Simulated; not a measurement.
# H2BaGa2, PBE: a self-consistent calculation at fixed positions

Program: an electronic-structure code (development build), plane waves with its own PAW datasets. The cell matches entry 4123998 of the Crystallography Open Database, at 0.999 times its volume per atom.

## Input

Lengths are in Å, energies in eV and positions fractional. Keys for the starting density, mixing and convergence are left out.

```yaml
crystal:
  lattice:
    - [2.263279, 3.920111, 0.0]
    - [-2.263279, 3.920111, 0.0]
    - [0.0, 0.0, 4.89689]
  atoms:
    - { symbol: H, position: [0.3333, 0.3334, 0.1232] }
    - { symbol: H, position: [0.6667, 0.6666, 0.8768] }
    - { symbol: Ba, position: [0.0, 0.0, 0.0] }
    - { symbol: Ga, position: [0.3333, 0.3334, 0.468] }
    - { symbol: Ga, position: [0.6667, 0.6666, 0.532] }
kpoints:
  mp_grid: { grid: [5, 5, 4], shift: [0.0, 0.0, 0.0] }
magnetization:
  spin_polarized: false
scf:
  occupations: { method: fermi_dirac }
  lower_state_search: "off"
hamiltonian:
  pseudopotentials: { kind: paw }
  xc: pbe
basis:
  ecutwfc: 420
```

## Result

- Free energy: -13549.5607 eV per cell, -2709.9121 eV per atom (its zero depends on the PAW datasets)
- Energy extrapolated to zero smearing: -13549.5532 eV per cell
- Valence electrons: 38
- k-points at the start of the run: 33
- Spin: not polarised

Electrons near each atom are the smooth valence density's integral over a sphere (radii in Å: H 0.66, Ba 1.40, Ga 1.40). The spheres may overlap, only waves up to 11 Å⁻¹ are summed, and the values aren't ionic charges.

| Atom | Electrons |
|---|---|
| H 1 | 0.67 |
| H 2 | 0.67 |
| Ba 3 | 7.38 |
| Ga 4 | 12.12 |
| Ga 5 | 12.12 |

Long-wave Fourier components of the smooth valence density, as its integral over the cell times exp(-iG·r), in electrons:

| h k l | d, Å | Re | Im |
|---|---|---|---|
| 0 0 1 | 4.897 | -14.3 | 0.00 |
| 0 1 0 | 3.920 | -6.09 | 0.00 |
| 1 0 0 | 3.920 | -6.08 | 0.00 |
| 1 1 0 | 3.920 | -6.08 | 0.00 |
| 0 1 1 | 3.060 | 7.96 | 0.00 |
| 0 1 -1 | 3.060 | 16.1 | 0.00 |
| 1 0 1 | 3.060 | 7.95 | 0.00 |
| 1 0 -1 | 3.060 | 16.1 | 0.00 |
| 1 1 1 | 3.060 | 16.1 | 0.00 |
| 1 1 -1 | 3.060 | 7.95 | 0.00 |
| 0 0 2 | 2.448 | 17.0 | 0.00 |
| 1 -1 0 | 2.263 | 17.8 | 0.00 |
| 1 2 0 | 2.263 | 17.8 | 0.00 |
| 2 1 0 | 2.263 | 17.8 | 0.00 |

This state isn't known to be the ground state.
